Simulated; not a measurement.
# Ga2Ni4Zr2, PBE: a self-consistent calculation at fixed positions

Program: an electronic-structure code (development build), plane waves with its own PAW datasets. The cell is disordered. It was generated, and needn't be a real material.

## Input

Lengths are in Å, energies in eV and positions fractional. Keys for the starting density, mixing and convergence are left out.

```yaml
crystal:
  lattice:
    - [5.276948, 0.232548, -0.435851]
    - [0.05584, 5.006659, 0.30323]
    - [-0.499144, -0.237289, 4.056916]
  atoms:
    - { symbol: Ga, position: [0.146136, 0.160767, 0.250683] }
    - { symbol: Ga, position: [0.379208, 0.004493, 0.89992] }
    - { symbol: Ni, position: [0.409562, 0.383515, 0.634093] }
    - { symbol: Ni, position: [0.537893, 0.948674, 0.441674] }
    - { symbol: Ni, position: [0.155077, 0.752221, 0.513329] }
    - { symbol: Ni, position: [0.269519, 0.557088, 0.070601] }
    - { symbol: Zr, position: [0.883367, 0.271251, 0.679801] }
    - { symbol: Zr, position: [0.818933, 0.772724, 0.979674] }
kpoints:
  mp_grid: { grid: [4, 4, 5], shift: [0.5, 0.0, 0.5] }
magnetization:
  spin_polarized: false
scf:
  occupations: { method: fermi_dirac }
  lower_state_search: "off"
hamiltonian:
  pseudopotentials: { kind: paw }
  xc: pbe
basis:
  ecutwfc: 420
```

## Result

- Free energy: -39290.0694 eV per cell, -4911.2587 eV per atom (its zero depends on the PAW datasets)
- Energy extrapolated to zero smearing: -39289.9667 eV per cell
- Valence electrons: 122
- k-points at the start of the run: 40
- Spin: not polarised

Electrons near each atom are the smooth valence density's integral over a sphere (radii in Å: Ga 1.40, Ni 1.38, Zr 1.40). The spheres may overlap, only waves up to 11 Å⁻¹ are summed, and the values aren't ionic charges.

| Atom | Electrons |
|---|---|
| Ga 1 | 13.23 |
| Ga 2 | 13.22 |
| Ni 3 | 18.33 |
| Ni 4 | 18.35 |
| Ni 5 | 18.35 |
| Ni 6 | 18.20 |
| Zr 7 | 10.42 |
| Zr 8 | 10.39 |

Long-wave Fourier components of the smooth valence density, as the integral over the cell of the density times exp(-iG·r), in electrons:

| h k l | d, Å | Re | Im |
|---|---|---|---|
| 1 0 0 | 5.180 | -12.9 | -36.7 |
| 0 1 0 | 5.010 | 5.71 | 6.30 |
| 0 0 1 | 4.007 | -13.0 | 4.46 |
| 1 1 0 | 3.697 | -4.59 | 16.3 |
| 1 0 -1 | 3.542 | 13.6 | 7.59 |
| 1 -1 0 | 3.513 | -9.10 | 7.73 |
| 0 1 1 | 3.146 | -2.12 | -5.79 |
| 0 1 -1 | 3.112 | -15.1 | 8.03 |
| 1 1 -1 | 2.927 | -0.45 | -11.1 |
| 1 0 1 | 2.894 | 0.21 | -8.11 |
| 1 -1 -1 | 2.858 | 0.09 | 7.35 |
| 2 0 0 | 2.590 | -4.61 | 5.76 |
| 1 1 1 | 2.547 | -12.3 | 2.48 |
| 0 2 0 | 2.505 | 3.75 | 6.66 |

This state isn't known to be the ground state. Spin polarisation was switched off, and a magnetic state may lie much lower.
